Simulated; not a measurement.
# Cd2Ni2S4Sr2, PBE: a self-consistent calculation at fixed positions

Program: an electronic-structure code (development build), plane waves with its own PAW datasets. The cell is a known structure type with other elements put in, then strained and with its atoms displaced. It was generated, and needn't be a real material.

## Input

Lengths are in Å, energies in eV and positions fractional. Keys for the starting density, mixing and convergence are left out.

```yaml
crystal:
  lattice:
    - [5.855729, 0.205541, -0.037962]
    - [2.708455, -6.544793, -0.103317]
    - [0.034811, -0.072448, -5.569305]
  atoms:
    - { symbol: Cd, position: [0.719515, 0.999767, 0.501127] }
    - { symbol: Cd, position: [0.241898, 0.008278, 0.485494] }
    - { symbol: Ni, position: [0.511761, 0.986471, 0.983188] }
    - { symbol: Ni, position: [0.962903, 0.999324, 0.022056] }
    - { symbol: S, position: [0.623795, 0.781926, 0.732152] }
    - { symbol: S, position: [0.895224, 0.225372, 0.732582] }
    - { symbol: S, position: [0.370955, 0.213166, 0.269408] }
    - { symbol: S, position: [0.096087, 0.782723, 0.302858] }
    - { symbol: Sr, position: [0.274241, 0.496056, 0.802459] }
    - { symbol: Sr, position: [0.731851, 0.510531, 0.250678] }
kpoints:
  mp_grid: { grid: [4, 3, 3], shift: [0.0, 0.5, 0.5] }
magnetization:
  spin_polarized: false
scf:
  occupations: { method: fermi_dirac }
  lower_state_search: "off"
hamiltonian:
  pseudopotentials: { kind: paw }
  xc: pbe
basis:
  ecutwfc: 420
```

## Result

- Free energy: -38889.5091 eV per cell, -3888.9509 eV per atom (its zero depends on the PAW datasets)
- Energy extrapolated to zero smearing: -38889.4734 eV per cell
- Valence electrons: 120
- k-points at the start of the run: 19
- Spin: not polarised

Electrons near each atom are the smooth valence density's integral over a sphere (radii in Å: Cd 1.40, Ni 1.38, S 1.32, Sr 1.40). The spheres may overlap, only waves up to 11 Å⁻¹ are summed, and the values aren't ionic charges.

| Atom | Electrons |
|---|---|
| Cd 1 | 19.17 |
| Cd 2 | 19.21 |
| Ni 3 | 17.97 |
| Ni 4 | 17.80 |
| S 5 | 5.81 |
| S 6 | 5.45 |
| S 7 | 5.64 |
| S 8 | 5.60 |
| Sr 9 | 7.93 |
| Sr 10 | 7.94 |

Long-wave Fourier components of the smooth valence density, as its integral over the cell times exp(-iG·r), in electrons:

| h k l | d, Å | Re | Im |
|---|---|---|---|
| 0 1 0 | 6.634 | 58.0 | 0.92 |
| 0 0 1 | 5.567 | -2.97 | -2.15 |
| 1 0 0 | 5.489 | -3.77 | 4.88 |
| 1 1 0 | 5.219 | -3.63 | 3.01 |
| 0 1 1 | 4.321 | -3.58 | -0.52 |
| 0 1 -1 | 4.210 | -3.88 | 3.14 |
| 1 0 1 | 3.913 | 1.33 | -0.67 |
| 1 0 -1 | 3.905 | 0.13 | 7.29 |
| 1 1 1 | 3.852 | -1.11 | 1.97 |
| 1 1 -1 | 3.765 | 5.66 | 7.84 |
| 1 -1 0 | 3.649 | 1.24 | 5.37 |
| 1 2 0 | 3.417 | -5.72 | 2.03 |
| 0 2 0 | 3.317 | 55.4 | 0.81 |
| 1 -1 -1 | 3.070 | 20.8 | 11.4 |

This state isn't known to be the ground state.
